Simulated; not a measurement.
# Sc6Ge6Ni4, a composed functional: a self-consistent calculation at fixed positions

Program: an electronic-structure code (development build), plane waves with its own PAW datasets. The cell is a known structure type with other elements put in, at an estimated volume. It was generated, and needn't be a real material.

## Input

Lengths are in Å, energies in eV and positions fractional. Keys for the starting density, mixing and convergence are left out.

```yaml
crystal:
  lattice:
    - [4.116752, 0.0, 0.0]
    - [2.058376, -5.01218, 0.0]
    - [0.0, 0.0, -13.368843]
  atoms:
    - { symbol: Sc, position: [0.141, 0.718, 0.75] }
    - { symbol: Sc, position: [0.859, 0.282, 0.25] }
    - { symbol: Ge, position: [0.85, 0.3, 0.75] }
    - { symbol: Ge, position: [0.15, 0.7, 0.25] }
    - { symbol: Ge, position: [0.1203, 0.7594, 0.9596] }
    - { symbol: Ge, position: [0.8797, 0.2406, 0.4596] }
    - { symbol: Ge, position: [0.8797, 0.2406, 0.0404] }
    - { symbol: Ge, position: [0.1203, 0.7594, 0.5404] }
    - { symbol: Sc, position: [0.417, 0.166, 0.8895] }
    - { symbol: Sc, position: [0.583, 0.834, 0.3895] }
    - { symbol: Sc, position: [0.583, 0.834, 0.1105] }
    - { symbol: Sc, position: [0.417, 0.166, 0.6105] }
    - { symbol: Ni, position: [0.7099, 0.5802, 0.9055] }
    - { symbol: Ni, position: [0.2901, 0.4198, 0.4055] }
    - { symbol: Ni, position: [0.2901, 0.4198, 0.0945] }
    - { symbol: Ni, position: [0.7099, 0.5802, 0.5945] }
kpoints:
  mp_grid: { grid: [5, 4, 2], shift: [0.5, 0.5, 0.5] }
magnetization:
  spin_polarized: false
scf:
  occupations: { method: fermi_dirac }
  lower_state_search: "off"
hamiltonian:
  pseudopotentials: { kind: paw }
  xc:
    exchange: { pbe: { weight: 1.0, kappa: 0.721, mu: 0.1635 } }
    correlation: lyp
basis:
  ecutwfc: 420
```

## Result

- Free energy: -61602.3734 eV per cell, -3850.1483 eV per atom (its zero depends on the PAW datasets)
- Energy extrapolated to zero smearing: -61602.2191 eV per cell
- Valence electrons: 222
- k-points at the start of the run: 10
- Spin: not polarised

Electrons near each atom are the smooth valence density's integral over a sphere (radii in Å: Sc 1.40, Ge 1.40, Ni 1.38). The spheres may overlap, only waves up to 11 Å⁻¹ are summed, and the values aren't ionic charges.

| Atom | Electrons |
|---|---|
| Sc 1 | 9.49 |
| Sc 2 | 9.49 |
| Ge 3 | 13.17 |
| Ge 4 | 13.17 |
| Ge 5 | 13.27 |
| Ge 6 | 13.27 |
| Ge 7 | 13.27 |
| Ge 8 | 13.27 |
| Sc 9 | 9.52 |
| Sc 10 | 9.52 |
| Sc 11 | 9.52 |
| Sc 12 | 9.52 |
| Ni 13 | 17.86 |
| Ni 14 | 17.86 |
| Ni 15 | 17.86 |
| Ni 16 | 17.86 |

Long-wave Fourier components of the smooth valence density, as its integral over the cell times exp(-iG·r), in electrons:

| h k l | d, Å | Re | Im |
|---|---|---|---|
| 0 0 2 | 6.684 | 32.2 | 0.00 |
| 0 1 0 | 5.012 | -47.2 | 0.00 |
| 0 1 1 | 4.693 | -4.42 | 0.00 |
| 0 1 -1 | 4.693 | 4.42 | 0.00 |
| 0 1 2 | 4.010 | -4.81 | 0.00 |
| 0 1 -2 | 4.010 | -4.81 | 0.00 |
| 1 0 0 | 3.808 | 13.2 | 0.00 |
| 1 1 0 | 3.808 | 13.2 | 0.00 |
| 1 0 1 | 3.662 | -21.5 | 0.00 |
| 1 0 -1 | 3.662 | 21.5 | 0.00 |
| 1 1 1 | 3.662 | 21.5 | 0.00 |
| 1 1 -1 | 3.662 | -21.5 | 0.00 |
| 0 0 4 | 3.342 | -11.1 | 0.00 |
| 0 1 3 | 3.330 | -40.9 | 0.00 |

This state isn't known to be the ground state.
